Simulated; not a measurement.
# Gd2Si4Au3Ni, RPBE: a self-consistent calculation at fixed positions

Program: an electronic-structure code (development build), plane waves with its own PAW datasets. The cell is a crystal's, with a point defect. It was generated, and needn't be a real material.

## Input

Lengths are in Å, energies in eV and positions fractional. Keys for the starting density, mixing and convergence are left out.

```yaml
crystal:
  lattice:
    - [-2.07748, 2.076793, 4.982397]
    - [4.144979, 6.7e-05, -0.004194]
    - [2.077615, 6.229238, -4.981865]
  atoms:
    - { symbol: Gd, position: [0.959747, 0.037589, 0.975452] }
    - { symbol: Gd, position: [0.497392, 0.009255, 0.503383] }
    - { symbol: Si, position: [0.104108, 0.52554, 0.29744] }
    - { symbol: Si, position: [0.573105, 0.362121, 0.808853] }
    - { symbol: Si, position: [0.393025, 0.577579, 0.216625] }
    - { symbol: Si, position: [0.926956, 0.569926, 0.714395] }
    - { symbol: Au, position: [0.080527, 0.227653, 0.599479] }
    - { symbol: Au, position: [0.578982, 0.265421, 0.13045] }
    - { symbol: Ni, position: [0.386301, 0.728173, 0.855398] }
    - { symbol: Au, position: [0.886009, 0.770492, 0.36854] }
kpoints:
  mp_grid: { grid: [4, 5, 3], shift: [0.5, 0.0, 0.0] }
magnetization:
  spin_polarized: false
scf:
  occupations: { method: fermi_dirac, width: 0.1434 }
  lower_state_search: "off"
hamiltonian:
  pseudopotentials: { kind: paw }
  xc: rpbe
basis:
  ecutwfc: 420
```

## Result

- Free energy: -66566.3754 eV per cell, -6656.6375 eV per atom (its zero depends on the PAW datasets)
- Energy extrapolated to zero smearing: -66565.0607 eV per cell
- Valence electrons: 127
- k-points at the start of the run: 30
- Spin: not polarised

Electrons near each atom are the smooth valence density's integral over a sphere (radii in Å: Gd 1.40, Si 1.40, Au 1.40, Ni 1.38). The spheres may overlap, only waves up to 11 Å⁻¹ are summed, and the values aren't ionic charges.

| Atom | Electrons |
|---|---|
| Gd 1 | 15.94 |
| Gd 2 | 15.94 |
| Si 3 | 4.30 |
| Si 4 | 3.70 |
| Si 5 | 4.03 |
| Si 6 | 3.77 |
| Au 7 | 18.13 |
| Au 8 | 18.07 |
| Ni 9 | 17.70 |
| Au 10 | 18.20 |

Long-wave Fourier components of the smooth valence density, as its integral over the cell times exp(-iG·r), in electrons:

| h k l | d, Å | Re | Im |
|---|---|---|---|
| 0 0 1 | 7.666 | -3.56 | 0.89 |
| 1 0 0 | 5.187 | -0.79 | 2.17 |
| 1 0 -1 | 4.980 | -30.4 | 0.12 |
| 1 0 1 | 3.833 | 9.50 | 2.40 |
| 0 0 2 | 3.833 | 16.8 | 5.46 |
| 1 -1 -1 | 3.830 | 29.9 | 6.51 |
| 0 1 0 | 3.824 | 18.7 | -2.10 |
| 1 -1 0 | 3.647 | 1.97 | 6.03 |
| 0 1 1 | 3.645 | -6.87 | 0.75 |
| 1 0 -2 | 3.592 | 5.51 | -1.18 |
| 1 -1 -2 | 3.240 | 9.46 | 3.47 |
| 0 1 -1 | 3.235 | -2.74 | -2.19 |
| 0 1 2 | 2.934 | -21.3 | -8.73 |
| 1 -1 1 | 2.934 | -24.4 | -0.69 |

This state isn't known to be the ground state.
